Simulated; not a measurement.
# Fe2Pt4H2, HSE06: a self-consistent calculation at fixed positions

Program: an electronic-structure code (development build), plane waves with its own PAW datasets. The cell is a known structure type with other elements put in, at an estimated volume. It was generated, and needn't be a real material.

## Input

Lengths are in Å, energies in eV and positions fractional. Keys for the starting density, mixing and convergence are left out.

```yaml
crystal:
  lattice:
    - [-4.503849, 0.0, 0.0]
    - [0.0, 0.0, 3.561183]
    - [0.0, 7.215468, 1.780591]
  atoms:
    - { symbol: Fe, position: [0.75, 0.19, 0.62] }
    - { symbol: Fe, position: [0.25, 0.81, 0.38] }
    - { symbol: Pt, position: [0.75, 0.81, 0.38] }
    - { symbol: Pt, position: [0.25, 0.19, 0.62] }
    - { symbol: Pt, position: [0.75, 0.577, 0.846] }
    - { symbol: Pt, position: [0.25, 0.423, 0.154] }
    - { symbol: H, position: [0.0, 0.0, 0.0] }
    - { symbol: H, position: [0.5, 0.0, 0.0] }
kpoints:
  mp_grid: { grid: [3, 3, 2], shift: [0, 0, 0] }
magnetization:
  spin_polarized: false
scf:
  occupations: { method: gaussian, width: 0.055 }
hamiltonian:
  pseudopotentials: { kind: paw }
  xc: hse06
basis:
  ecutwfc: 420
```

## Result

The hybrid ran on the mesh above. Its free energy and density were then corrected to a 4×5×3 mesh, by adding the change that a PBE run showed between the two meshes.

- Free energy: -59079.0420 eV per cell, -7384.8802 eV per atom (its zero depends on the PAW datasets)
- Valence electrons: 106
- k-points at the start of the run: 8
- Spin: not polarised

Electrons near each atom are the smooth valence density's integral over a sphere (radii in Å: Fe 1.40, Pt 1.40, H 0.66). The spheres may overlap, only waves up to 11 Å⁻¹ are summed, and the values aren't ionic charges.

| Atom | Electrons |
|---|---|
| Fe 1 | 16.45 |
| Fe 2 | 16.45 |
| Pt 3 | 17.10 |
| Pt 4 | 17.10 |
| Pt 5 | 16.79 |
| Pt 6 | 16.79 |
| H 7 | 0.46 |
| H 8 | 0.46 |

Long-wave Fourier components of the smooth valence density, as its integral over the cell times exp(-iG·r), in electrons:

| h k l | d, Å | Re | Im |
|---|---|---|---|
| 0 0 1 | 7.215 | -25.3 | 0.00 |
| 1 0 1 | 3.821 | -21.3 | 0.00 |
| 1 0 -1 | 3.821 | 21.3 | 0.00 |
| 0 0 2 | 3.608 | -4.42 | 0.00 |
| 0 1 1 | 3.458 | -2.30 | 0.00 |
| 0 1 0 | 3.458 | -2.31 | 0.00 |
| 0 1 2 | 2.862 | -40.0 | 0.00 |
| 0 1 -1 | 2.862 | -39.9 | 0.00 |
| 1 0 2 | 2.816 | -17.3 | 0.00 |
| 1 0 -2 | 2.816 | 17.3 | 0.00 |
| 1 1 0 | 2.743 | -7.58 | 0.00 |
| 1 1 1 | 2.743 | 7.58 | 0.00 |
| 1 -1 0 | 2.743 | 7.58 | 0.00 |
| 1 -1 -1 | 2.743 | -7.58 | 0.00 |

This state isn't known to be the ground state.
